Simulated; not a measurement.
# Au2I6Rb2, PBE: a self-consistent calculation at fixed positions

Program: an electronic-structure code (development build), plane waves with its own PAW datasets. The cell is a crystal's, with a point defect. It was generated, and needn't be a real material. It carries a charge of -1 e.

## Input

Lengths are in Å, energies in eV and positions fractional. Keys for the starting density, mixing and convergence are left out.

```yaml
crystal:
  lattice:
    - [3.558432, 3.965874, 5.874513]
    - [3.43363, -3.919622, 5.914729]
    - [8.806887, 0.137279, 0.137051]
  atoms:
    - { symbol: Au, position: [0.980142, 0.036721, 0.014664] }
    - { symbol: I, position: [0.503563, 0.496759, 0.484612] }
    - { symbol: Rb, position: [0.75698, 0.695448, 0.733588] }
    - { symbol: Rb, position: [0.267036, 0.269331, 0.248618] }
    - { symbol: I, position: [0.296288, 0.80406, 0.19509] }
    - { symbol: Au, position: [0.110944, 0.797839, 0.845403] }
    - { symbol: I, position: [0.736502, 0.17331, 0.835487] }
    - { symbol: I, position: [0.834183, 0.283583, 0.159354] }
    - { symbol: I, position: [0.770938, 0.688133, 0.36107] }
    - { symbol: I, position: [0.271929, 0.317789, 0.640762] }
kpoints:
  mp_grid: { grid: [3, 3, 3], shift: [0.5, 0.5, 0.5] }
magnetization:
  spin_polarized: false
scf:
  occupations: { method: methfessel_paxton, width: 0.1828 }
  lower_state_search: "off"
hamiltonian:
  pseudopotentials: { kind: paw }
  xc: pbe
total_charge: -1
basis:
  ecutwfc: 420
```

## Result

- Free energy: -77905.0604 eV per cell, -7790.5060 eV per atom (its zero depends on the PAW datasets)
- Energy extrapolated to zero smearing: -77905.0568 eV per cell
- Valence electrons: 159
- k-points at the start of the run: 14
- Spin: not polarised

Electrons near each atom are the smooth valence density's integral over a sphere (radii in Å: Au 1.40, I 1.40, Rb 1.40). The spheres may overlap, only waves up to 11 Å⁻¹ are summed, and the values aren't ionic charges.

| Atom | Electrons |
|---|---|
| Au 1 | 18.27 |
| I 2 | 15.34 |
| Rb 3 | 7.46 |
| Rb 4 | 7.44 |
| I 5 | 15.13 |
| Au 6 | 17.90 |
| I 7 | 15.18 |
| I 8 | 15.40 |
| I 9 | 15.21 |
| I 10 | 15.32 |

Long-wave Fourier components of the smooth valence density, as the integral over the cell of the density times exp(-iG·r), in electrons:

| h k l | d, Å | Re | Im |
|---|---|---|---|
| 0 0 1 | 7.502 | 13.1 | -2.90 |
| 0 1 0 | 6.567 | 0.21 | -1.73 |
| 1 1 1 | 6.566 | 7.71 | -2.71 |
| 1 0 0 | 6.500 | 16.5 | 5.10 |
| 1 0 1 | 5.935 | 42.4 | 9.33 |
| 1 1 0 | 5.839 | 40.0 | 0.17 |
| 0 1 1 | 5.763 | 49.9 | 0.71 |
| 0 1 -1 | 4.393 | 34.2 | -9.84 |
| 1 1 2 | 4.360 | 3.52 | 6.63 |
| 1 0 -1 | 4.284 | 32.5 | -0.80 |
| 2 1 1 | 3.965 | 10.3 | 14.9 |
| 1 -1 0 | 3.941 | 17.4 | -5.38 |
| 1 2 1 | 3.941 | 5.77 | 9.72 |
| 1 0 2 | 3.817 | -23.4 | 8.58 |

This state isn't known to be the ground state.
